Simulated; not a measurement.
# Sr6Si4N4, a composed functional: a self-consistent calculation at fixed positions

Program: an electronic-structure code (development build), plane waves with its own PAW datasets. The cell is a known structure type with other elements put in, then strained and with its atoms displaced. It was generated, and needn't be a real material.

## Input

Lengths are in Å, energies in eV and positions fractional. Keys for the starting density, mixing and convergence are left out.

```yaml
crystal:
  lattice:
    - [8.9387, 0.048062, -0.006146]
    - [0.020663, 3.79554, -0.045492]
    - [-3.647738, -0.124069, 8.716386]
  atoms:
    - { symbol: Sr, position: [0.311214, 0.240572, 0.948584] }
    - { symbol: Sr, position: [0.685225, 0.743131, 0.04652] }
    - { symbol: Sr, position: [0.516324, 0.275173, 0.662362] }
    - { symbol: Sr, position: [0.474458, 0.754965, 0.328438] }
    - { symbol: Sr, position: [0.136203, 0.227037, 0.359019] }
    - { symbol: Sr, position: [0.877731, 0.720395, 0.638842] }
    - { symbol: Si, position: [0.758472, 0.256445, 0.347831] }
    - { symbol: Si, position: [0.253007, 0.7704, 0.647352] }
    - { symbol: Si, position: [0.923041, 0.226354, 0.943692] }
    - { symbol: Si, position: [0.086025, 0.757304, 0.051598] }
    - { symbol: "N", position: [0.669812, 0.268412, 0.50774] }
    - { symbol: "N", position: [0.340156, 0.750478, 0.501259] }
    - { symbol: "N", position: [0.583873, 0.241444, 0.185196] }
    - { symbol: "N", position: [0.433547, 0.747179, 0.824983] }
kpoints:
  mp_grid: { grid: [3, 5, 2], shift: [0.0, 0.0, 0.0] }
magnetization:
  spin_polarized: false
scf:
  occupations: { method: cold, width: 0.0779 }
  lower_state_search: "off"
hamiltonian:
  pseudopotentials: { kind: paw }
  xc: { exchange: r2scan, correlation: pbesol }
basis:
  ecutwfc: 500
```

## Result

- Free energy: -25492.3335 eV per cell, -1820.8810 eV per atom (its zero depends on the PAW datasets)
- Energy extrapolated to zero smearing: -25492.3319 eV per cell
- Valence electrons: 96
- k-points at the start of the run: 16
- Spin: not polarised

Electrons near each atom are the smooth valence density's integral over a sphere (radii in Å: Sr 1.40, Si 1.40, N 1.02). The spheres may overlap, only waves up to 11 Å⁻¹ are summed, and the values aren't ionic charges.

| Atom | Electrons |
|---|---|
| Sr 1 | 8.10 |
| Sr 2 | 8.13 |
| Sr 3 | 8.24 |
| Sr 4 | 8.18 |
| Sr 5 | 8.09 |
| Sr 6 | 8.09 |
| Si 7 | 4.05 |
| Si 8 | 4.03 |
| Si 9 | 3.37 |
| Si 10 | 3.40 |
| N 11 | 4.87 |
| N 12 | 4.98 |
| N 13 | 4.97 |
| N 14 | 4.91 |

Long-wave Fourier components of the smooth valence density, as its integral over the cell times exp(-iG·r), in electrons:

| h k l | d, Å | Re | Im |
|---|---|---|---|
| 0 0 1 | 8.712 | -6.34 | 0.14 |
| 1 0 0 | 8.243 | -19.6 | -0.63 |
| 1 0 -1 | 7.641 | 0.02 | 0.10 |
| 1 0 1 | 5.086 | 2.23 | 0.35 |
| 1 0 -2 | 4.668 | -11.5 | 0.07 |
| 2 0 -1 | 4.450 | 13.8 | -2.60 |
| 0 0 2 | 4.356 | 7.26 | -0.21 |
| 2 0 0 | 4.122 | 1.94 | 0.39 |
| 2 0 -2 | 3.821 | -13.1 | 0.60 |
| 0 1 0 | 3.795 | -0.68 | 0.08 |
| 0 1 -1 | 3.510 | 5.00 | 2.59 |
| 0 1 1 | 3.449 | -2.27 | -1.61 |
| 1 1 0 | 3.448 | -0.44 | -2.75 |
| 1 -1 0 | 3.446 | 2.07 | -1.98 |

This state isn't known to be the ground state.
